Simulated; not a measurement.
# PdSr, PBE: a self-consistent calculation at fixed positions

Program: an electronic-structure code (development build), plane waves with its own PAW datasets. The cell is a known structure type with other elements put in, then strained and with its atoms displaced. It was generated, and needn't be a real material.

## Input

Lengths are in Å, energies in eV and positions fractional. Keys for the starting density, mixing and convergence are left out.

```yaml
crystal:
  lattice:
    - [1.639497, 2.84265, 0.020667]
    - [-1.626868, 2.835359, 0.008827]
    - [0.017753, 0.025534, 4.854418]
  atoms:
    - { symbol: Pd, position: [0.305988, 0.313473, 0.47897] }
    - { symbol: Sr, position: [0.047366, 0.012716, 0.032792] }
kpoints:
  mp_grid: { grid: [6, 6, 4], shift: [0.0, 0.5, 0.0] }
magnetization:
  spin_polarized: false
scf:
  occupations: { method: cold, width: 0.0107 }
  lower_state_search: "off"
hamiltonian:
  pseudopotentials: { kind: paw }
  xc: pbe
basis:
  ecutwfc: 420
```

## Result

- Free energy: -10516.7350 eV per cell, -5258.3675 eV per atom (its zero depends on the PAW datasets)
- Energy extrapolated to zero smearing: -10516.7350 eV per cell
- Valence electrons: 28
- k-points at the start of the run: 72
- Spin: not polarised

Electrons near each atom are the smooth valence density's integral over a sphere (radii in Å: Pd 1.40, Sr 1.40). The spheres may overlap, only waves up to 11 Å⁻¹ are summed, and the values aren't ionic charges.

| Atom | Electrons |
|---|---|
| Pd 1 | 17.19 |
| Sr 2 | 8.30 |

Long-wave Fourier components of the smooth valence density, as its integral over the cell times exp(-iG·r), in electrons:

| h k l | d, Å | Re | Im |
|---|---|---|---|
| 0 0 1 | 4.854 | -8.19 | -3.48 |
| 1 1 0 | 2.839 | -4.13 | 6.01 |
| 1 0 0 | 2.837 | 0.31 | -11.7 |
| 0 1 0 | 2.826 | -0.03 | -10.6 |
| 1 1 1 | 2.462 | 10.8 | -7.46 |
| 1 0 1 | 2.462 | 5.16 | 7.73 |
| 0 1 -1 | 2.443 | 8.32 | 8.65 |
| 0 1 1 | 2.441 | 5.81 | 8.27 |
| 1 1 -1 | 2.439 | 9.46 | -7.99 |
| 1 0 -1 | 2.437 | 7.93 | 8.09 |
| 0 0 2 | 2.427 | 12.2 | 1.15 |
| 1 0 2 | 1.855 | 0.91 | -7.74 |
| 1 1 2 | 1.854 | -4.42 | 1.74 |
| 0 1 -2 | 1.842 | -2.23 | -4.53 |

This state isn't known to be the ground state.
